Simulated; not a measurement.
# K2La2Ti2O8, PBE: a self-consistent calculation at fixed positions

Program: an electronic-structure code (development build), plane waves with its own PAW datasets. The cell matches entry 2229871 of the Crystallography Open Database, at 0.985 times its volume per atom.

## Input

Lengths are in Å, energies in eV and positions fractional. Keys for the starting density, mixing and convergence are left out.

```yaml
crystal:
  lattice:
    - [3.822269, 0.0, 0.0]
    - [0.0, 3.822269, 0.0]
    - [0.0, 0.0, 13.401895]
  atoms:
    - { symbol: K, position: [0.25, 0.25, 0.595] }
    - { symbol: K, position: [0.75, 0.75, 0.405] }
    - { symbol: La, position: [0.25, 0.25, 0.89446] }
    - { symbol: La, position: [0.75, 0.75, 0.10554] }
    - { symbol: Ti, position: [0.75, 0.75, 0.74203] }
    - { symbol: Ti, position: [0.25, 0.25, 0.25797] }
    - { symbol: O, position: [0.75, 0.25, 0.7723] }
    - { symbol: O, position: [0.25, 0.75, 0.7723] }
    - { symbol: O, position: [0.25, 0.75, 0.2277] }
    - { symbol: O, position: [0.75, 0.25, 0.2277] }
    - { symbol: O, position: [0.25, 0.25, 0.3897] }
    - { symbol: O, position: [0.75, 0.75, 0.6103] }
    - { symbol: O, position: [0.25, 0.25, 0.0681] }
    - { symbol: O, position: [0.75, 0.75, 0.9319] }
kpoints:
  mp_grid: { grid: [5, 5, 2], shift: [0.0, 0.0, 0.0] }
magnetization:
  spin_polarized: false
scf:
  occupations: { method: fermi_dirac }
  lower_state_search: "off"
hamiltonian:
  pseudopotentials: { kind: paw }
  xc: pbe
basis:
  ecutwfc: 420
```

## Result

- Free energy: -25136.5182 eV per cell, -1795.4656 eV per atom (its zero depends on the PAW datasets)
- Energy extrapolated to zero smearing: -25136.5182 eV per cell
- Valence electrons: 112
- k-points at the start of the run: 12
- Spin: not polarised

Electrons near each atom are the smooth valence density's integral over a sphere (radii in Å: K 1.40, La 1.40, Ti 1.40, O 0.95). The spheres may overlap, only waves up to 11 Å⁻¹ are summed, and the values aren't ionic charges.

| Atom | Electrons |
|---|---|
| K 1 | 7.90 |
| K 2 | 7.90 |
| La 3 | 8.26 |
| La 4 | 8.26 |
| Ti 5 | 12.21 |
| Ti 6 | 12.21 |
| O 7 | 5.77 |
| O 8 | 5.77 |
| O 9 | 5.77 |
| O 10 | 5.77 |
| O 11 | 5.69 |
| O 12 | 5.69 |
| O 13 | 5.63 |
| O 14 | 5.63 |

Long-wave Fourier components of the smooth valence density, as its integral over the cell times exp(-iG·r), in electrons:

| h k l | d, Å | Re | Im |
|---|---|---|---|
| 0 0 1 | 13.402 | 5.81 | 0.00 |
| 0 0 2 | 6.701 | -23.4 | 0.00 |
| 0 0 3 | 4.467 | -0.12 | 0.00 |
| 0 1 1 | 3.676 | -13.8 | 0.00 |
| 0 1 -1 | 3.676 | 13.8 | 0.00 |
| 1 0 1 | 3.676 | -13.8 | 0.00 |
| 1 0 -1 | 3.676 | 13.8 | 0.00 |
| 0 0 4 | 3.350 | 4.47 | 0.00 |
| 0 1 2 | 3.320 | 2.73 | 0.00 |
| 0 1 -2 | 3.320 | -2.73 | 0.00 |
| 1 0 2 | 3.320 | 2.73 | 0.00 |
| 1 0 -2 | 3.320 | -2.73 | 0.00 |
| 0 1 3 | 2.904 | 14.1 | 0.00 |
| 0 1 -3 | 2.904 | -14.1 | 0.00 |

This state isn't known to be the ground state.
